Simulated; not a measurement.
# SeH2Ru4Nd2, r2SCAN: a self-consistent calculation at fixed positions

Program: an electronic-structure code (development build), plane waves with its own PAW datasets. The cell is a stack of two films. It was generated, and needn't be a real material.

## Input

Lengths are in Å, energies in eV and positions fractional. Keys for the starting density, mixing and convergence are left out.

```yaml
crystal:
  lattice:
    - [4.790008, 0.063071, -0.087841]
    - [-2.340383, 4.032397, -0.007003]
    - [-0.163642, -0.109544, 8.984661]
  atoms:
    - { symbol: Se, position: [0.763395, 0.457022, 0.153734] }
    - { symbol: H, position: [0.107459, 0.135578, 0.223966] }
    - { symbol: H, position: [0.430217, 0.784998, 0.078102] }
    - { symbol: Ru, position: [0.477514, 0.658446, 0.848836] }
    - { symbol: Ru, position: [0.288488, 0.306208, 0.540894] }
    - { symbol: Ru, position: [0.479748, 0.141515, 0.849622] }
    - { symbol: Ru, position: [0.964904, 0.153657, 0.851779] }
    - { symbol: Nd, position: [0.637843, 0.973997, 0.46709] }
    - { symbol: Nd, position: [0.974419, 0.646355, 0.621429] }
kpoints:
  mp_grid: { grid: [4, 5, 2], shift: [0.0, 0.0, 0.0] }
magnetization:
  spin_polarized: false
scf:
  occupations: { method: methfessel_paxton, width: 0.0206 }
  lower_state_search: "off"
hamiltonian:
  pseudopotentials: { kind: paw }
  xc: r2scan
basis:
  ecutwfc: 500
```

## Result

- Free energy: -43750.0572 eV per cell, -4861.1175 eV per atom (its zero depends on the PAW datasets)
- Energy extrapolated to zero smearing: -43750.0571 eV per cell
- Valence electrons: 110
- k-points at the start of the run: 22
- Spin: not polarised

Electrons near each atom are the smooth valence density's integral over a sphere (radii in Å: Se 1.40, H 0.66, Ru 1.40, Nd 1.40). The spheres may overlap, only waves up to 11 Å⁻¹ are summed, and the values aren't ionic charges.

| Atom | Electrons |
|---|---|
| Se 1 | 14.64 |
| H 2 | 0.43 |
| H 3 | 0.47 |
| Ru 4 | 15.60 |
| Ru 5 | 15.26 |
| Ru 6 | 15.58 |
| Ru 7 | 15.47 |
| Nd 8 | 11.71 |
| Nd 9 | 11.83 |

Long-wave Fourier components of the smooth valence density, as its integral over the cell times exp(-iG·r), in electrons:

| h k l | d, Å | Re | Im |
|---|---|---|---|
| 0 0 1 | 8.978 | 0.16 | 32.5 |
| 0 0 2 | 4.489 | 3.45 | 10.3 |
| 1 0 0 | 4.171 | -10.9 | 7.86 |
| 1 -1 0 | 4.078 | 2.32 | 1.61 |
| 0 1 0 | 4.062 | -4.62 | -15.1 |
| 1 0 -1 | 3.848 | -17.8 | 14.5 |
| 1 -1 -1 | 3.739 | 6.97 | -8.75 |
| 0 1 -1 | 3.735 | -4.93 | -11.1 |
| 1 0 1 | 3.721 | 8.64 | 5.44 |
| 1 -1 1 | 3.687 | -16.9 | 4.10 |
| 0 1 1 | 3.668 | -0.21 | 7.03 |
| 1 0 -2 | 3.125 | -8.19 | 10.1 |
| 0 1 -2 | 3.049 | -0.62 | -26.8 |
| 1 -1 -2 | 3.047 | 30.8 | 3.75 |

This state isn't known to be the ground state.
